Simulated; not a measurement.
# SiCu2Dy, PBE: a self-consistent calculation at fixed positions

Program: an electronic-structure code (development build), plane waves with its own PAW datasets. The system is an isolated atom, molecule or cluster in a periodic box.

## Input

Lengths are in Å, energies in eV and positions fractional. Keys for the starting density, mixing and convergence are left out.

```yaml
crystal:
  lattice:
    - [13.175841, 0.0, 0.0]
    - [0.0, 14.247055, 0.0]
    - [0.0, 0.0, 11.391065]
  atoms:
    - { symbol: Si, position: [0.393982622, 0.513934463, 0.544287356] }
    - { symbol: Cu, position: [0.506255312, 0.635640337, 0.482975137] }
    - { symbol: Cu, position: [0.397699739, 0.364359663, 0.455712644] }
    - { symbol: Dy, position: [0.606017378, 0.445015918, 0.49736368] }
kpoints:
  mp_grid: { grid: [1, 1, 1], shift: [0.0, 0.0, 0.0] }
magnetization:
  spin_polarized: false
scf:
  occupations: { method: fermi_dirac }
  lower_state_search: "off"
hamiltonian:
  pseudopotentials: { kind: paw }
  xc: pbe
basis:
  ecutwfc: 420
```

## Result

- Free energy: -24481.6977 eV per cell, -6120.4244 eV per atom (its zero depends on the PAW datasets)
- Energy extrapolated to zero smearing: -24481.2505 eV per cell
- Valence electrons: 62
- k-points at the start of the run: 1
- Spin: not polarised

Electrons near each atom are the smooth valence density's integral over a sphere (radii in Å: Si 1.40, Cu 1.40, Dy 1.40). The spheres may overlap, only waves up to 11 Å⁻¹ are summed, and the values aren't ionic charges.

| Atom | Electrons |
|---|---|
| Si 1 | 2.95 |
| Cu 2 | 18.18 |
| Cu 3 | 18.19 |
| Dy 4 | 17.84 |

Long-wave Fourier components of the smooth valence density, as its integral over the cell times exp(-iG·r), in electrons:

| h k l | d, Å | Re | Im |
|---|---|---|---|
| 0 1 0 | 14.247 | -46.8 | -6.09 |
| 1 0 0 | 13.176 | -51.9 | -1.24 |
| 0 0 1 | 11.391 | -58.9 | -6.39 |
| 1 1 0 | 9.673 | 33.8 | 0.34 |
| 1 -1 0 | 9.673 | 43.5 | -3.58 |
| 0 1 1 | 8.897 | 42.0 | 9.39 |
| 0 1 -1 | 8.897 | 46.9 | 1.52 |
| 1 0 1 | 8.617 | 47.3 | 6.09 |
| 1 0 -1 | 8.617 | 51.7 | -4.78 |
| 1 1 1 | 7.373 | -29.5 | -0.66 |
| 1 1 -1 | 7.373 | -35.3 | 1.58 |
| 1 -1 1 | 7.373 | -41.8 | -2.06 |
| 1 -1 -1 | 7.373 | -40.9 | 9.16 |
| 0 2 0 | 7.123 | 12.4 | 10.7 |

This state isn't known to be the ground state.
